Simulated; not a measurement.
# Na2Ir4, PBE: a self-consistent calculation at fixed positions

Program: an electronic-structure code (development build), plane waves with its own PAW datasets. The cell is a known structure type with other elements put in, then strained and with its atoms displaced. It was generated, and needn't be a real material.

## Input

Lengths are in Å, energies in eV and positions fractional. Keys for the starting density, mixing and convergence are left out.

```yaml
crystal:
  lattice:
    - [0.120491, 3.783298, 3.734981]
    - [3.627897, 0.244546, 3.610926]
    - [3.801414, 3.832759, 0.07103]
  atoms:
    - { symbol: Na, position: [0.015568, 0.007877, 0.963886] }
    - { symbol: Na, position: [0.231377, 0.284817, 0.245683] }
    - { symbol: Ir, position: [0.611378, 0.654584, 0.583998] }
    - { symbol: Ir, position: [0.101828, 0.633659, 0.618219] }
    - { symbol: Ir, position: [0.611748, 0.629133, 0.12506] }
    - { symbol: Ir, position: [0.581052, 0.089462, 0.635283] }
kpoints:
  mp_grid: { grid: [4, 5, 4], shift: [0.0, 0.5, 0.0] }
magnetization:
  spin_polarized: false
scf:
  occupations: { method: fermi_dirac }
  lower_state_search: "off"
hamiltonian:
  pseudopotentials: { kind: paw }
  xc: pbe
basis:
  ecutwfc: 420
```

## Result

- Free energy: -50711.5773 eV per cell, -8451.9295 eV per atom (its zero depends on the PAW datasets)
- Energy extrapolated to zero smearing: -50711.4500 eV per cell
- Valence electrons: 86
- k-points at the start of the run: 42
- Spin: not polarised

Electrons near each atom are the smooth valence density's integral over a sphere (radii in Å: Na 1.40, Ir 1.40). The spheres may overlap, only waves up to 11 Å⁻¹ are summed, and the values aren't ionic charges.

| Atom | Electrons |
|---|---|
| Na 1 | 8.60 |
| Na 2 | 8.56 |
| Ir 3 | 16.24 |
| Ir 4 | 16.21 |
| Ir 5 | 16.19 |
| Ir 6 | 16.45 |

Long-wave Fourier components of the smooth valence density, as its integral over the cell times exp(-iG·r), in electrons:

| h k l | d, Å | Re | Im |
|---|---|---|---|
| 1 1 1 | 4.389 | -5.21 | -13.6 |
| 0 0 1 | 4.278 | -12.4 | 9.84 |
| 1 0 0 | 4.203 | -12.0 | 6.79 |
| 0 1 0 | 4.016 | -7.52 | 14.3 |
| 1 0 1 | 3.673 | 3.26 | 0.61 |
| 0 1 1 | 3.645 | -0.83 | 2.46 |
| 1 1 0 | 3.633 | -7.19 | -1.78 |
| 1 1 2 | 2.698 | 12.3 | 2.31 |
| 2 1 1 | 2.656 | 10.8 | 2.49 |
| 1 0 -1 | 2.596 | 11.4 | -1.67 |
| 1 2 1 | 2.551 | 13.6 | -5.57 |
| 0 1 -1 | 2.516 | 11.3 | -9.58 |
| 1 -1 0 | 2.489 | 11.6 | 2.84 |
| 2 1 2 | 2.293 | 18.0 | -13.1 |

This state isn't known to be the ground state.
